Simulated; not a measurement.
# PbTiO3, HSE06: a self-consistent calculation at fixed positions

Program: an electronic-structure code (development build), plane waves with its own PAW datasets. The cell matches entry 2107526 of the Crystallography Open Database, at 1.020 times its volume per atom.

## Input

Lengths are in Å, energies in eV and positions fractional. Keys for the starting density, mixing and convergence are left out.

```yaml
crystal:
  lattice:
    - [3.9698769, 0.0, 0.0]
    - [0.0, 3.9698769, 0.0]
    - [0.0, 0.0, 4.06712303]
  atoms:
    - { symbol: Pb, position: [0.0, 0.0, 0.0] }
    - { symbol: Ti, position: [0.5, 0.5, 0.525], spin: 1.0 }
    - { symbol: O, position: [0.5, 0.5, 0.072] }
    - { symbol: O, position: [0.5, 0.0, 0.572] }
    - { symbol: O, position: [0.0, 0.5, 0.572] }
kpoints:
  mp_grid: { grid: [3, 3, 3], shift: [0, 0, 0] }
magnetization:
  spin_polarized: true
scf:
  occupations: { method: fermi_dirac }
hamiltonian:
  pseudopotentials: { kind: paw }
  xc: hse06
basis:
  ecutwfc: 420
```

## Result

The hybrid ran on the mesh above. Its free energy and density were then corrected to a 5×5×5 mesh, by adding the change that a PBE run showed between the two meshes.

- Free energy: -16114.7735 eV per cell, -3222.9547 eV per atom (its zero depends on the PAW datasets)
- Valence electrons: 44
- k-points at the start of the run: 6
- Spin: collinear, with every site's spin moment under 0.01 μB

Electrons near each atom are the smooth valence density's integral over a sphere (radii in Å: Pb 1.40, Ti 1.40, O 0.95). The spheres may overlap, only waves up to 11 Å⁻¹ are summed, and the values aren't ionic charges.

| Atom | Electrons |
|---|---|
| Pb 1 | 11.74 |
| Ti 2 | 11.70 |
| O 3 | 5.71 |
| O 4 | 5.72 |
| O 5 | 5.72 |

Long-wave Fourier components of the smooth valence density, as its integral over the cell times exp(-iG·r), in electrons:

| h k l | d, Å | Re | Im |
|---|---|---|---|
| 0 0 1 | 4.067 | -3.71 | 3.58 |
| 0 1 0 | 3.970 | -4.31 | 0.00 |
| 1 0 0 | 3.970 | -4.31 | 0.00 |
| 0 1 1 | 2.841 | 9.80 | 0.86 |
| 0 1 -1 | 2.841 | 9.80 | -0.86 |
| 1 0 1 | 2.841 | 9.80 | 0.86 |
| 1 0 -1 | 2.841 | 9.80 | -0.86 |
| 1 1 0 | 2.807 | 9.29 | 0.00 |
| 1 -1 0 | 2.807 | 9.29 | 0.00 |
| 1 1 1 | 2.310 | 9.73 | -3.95 |
| 1 1 -1 | 2.310 | 9.73 | 3.95 |
| 1 -1 1 | 2.310 | 9.73 | -3.95 |
| 1 -1 -1 | 2.310 | 9.73 | 3.95 |
| 0 0 2 | 2.034 | 14.8 | -8.88 |

This state isn't known to be the ground state. A hybrid can settle in a wrong state on a partly filled d or f shell, so these values are doubtful.
